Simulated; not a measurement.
# PdSbMn, r2SCAN: a self-consistent calculation at fixed positions

Program: an electronic-structure code (development build), plane waves with its own PAW datasets. The cell is strained, with displaced atoms. It was generated, and needn't be a real material.

## Input

Lengths are in Å, energies in eV and positions fractional. Keys for the starting density, mixing and convergence are left out.

```yaml
crystal:
  lattice:
    - [-0.01119, 3.109483, 3.162265]
    - [3.139687, -0.013242, 3.164318]
    - [3.134261, 3.106109, -0.007816]
  atoms:
    - { symbol: Pd, position: [0.421046, 0.540243, 0.539431] }
    - { symbol: Sb, position: [0.989688, 0.011006, 0.022995] }
    - { symbol: Mn, position: [0.157971, 0.293189, 0.253539] }
kpoints:
  mp_grid: { grid: [5, 5, 5], shift: [0.0, 0.5, 0.0] }
magnetization:
  spin_polarized: false
scf:
  occupations: { method: gaussian, width: 0.2404 }
  lower_state_search: "off"
hamiltonian:
  pseudopotentials: { kind: paw }
  xc: r2scan
basis:
  ecutwfc: 500
```

## Result

- Free energy: -17387.1895 eV per cell, -5795.7298 eV per atom (its zero depends on the PAW datasets)
- Energy extrapolated to zero smearing: -17387.1157 eV per cell
- Valence electrons: 48
- k-points at the start of the run: 63
- Spin: not polarised

Electrons near each atom are the smooth valence density's integral over a sphere (radii in Å: Pd 1.40, Sb 1.40, Mn 1.40). The spheres may overlap, only waves up to 11 Å⁻¹ are summed, and the values aren't ionic charges.

| Atom | Electrons |
|---|---|
| Pd 1 | 17.18 |
| Sb 2 | 13.14 |
| Mn 3 | 14.48 |

Long-wave Fourier components of the smooth valence density, as its integral over the cell times exp(-iG·r), in electrons:

| h k l | d, Å | Re | Im |
|---|---|---|---|
| 0 1 0 | 3.635 | -5.77 | -8.48 |
| 1 0 0 | 3.632 | 4.85 | -15.3 |
| 0 0 1 | 3.627 | -3.01 | -9.73 |
| 1 1 1 | 3.615 | -6.44 | 9.57 |
| 1 1 0 | 3.167 | 10.8 | -0.38 |
| 0 1 1 | 3.143 | 9.31 | -4.67 |
| 1 0 1 | 3.114 | 11.7 | -3.44 |
| 1 0 -1 | 2.233 | 19.8 | 12.0 |
| 1 2 1 | 2.229 | 23.0 | -3.49 |
| 0 1 -1 | 2.224 | 23.2 | -1.60 |
| 1 -1 0 | 2.218 | 18.3 | 13.0 |
| 2 1 1 | 2.217 | 19.5 | 9.77 |
| 1 1 2 | 2.206 | 22.4 | -1.87 |
| 1 1 -1 | 1.907 | 1.70 | -9.18 |

This state isn't known to be the ground state.
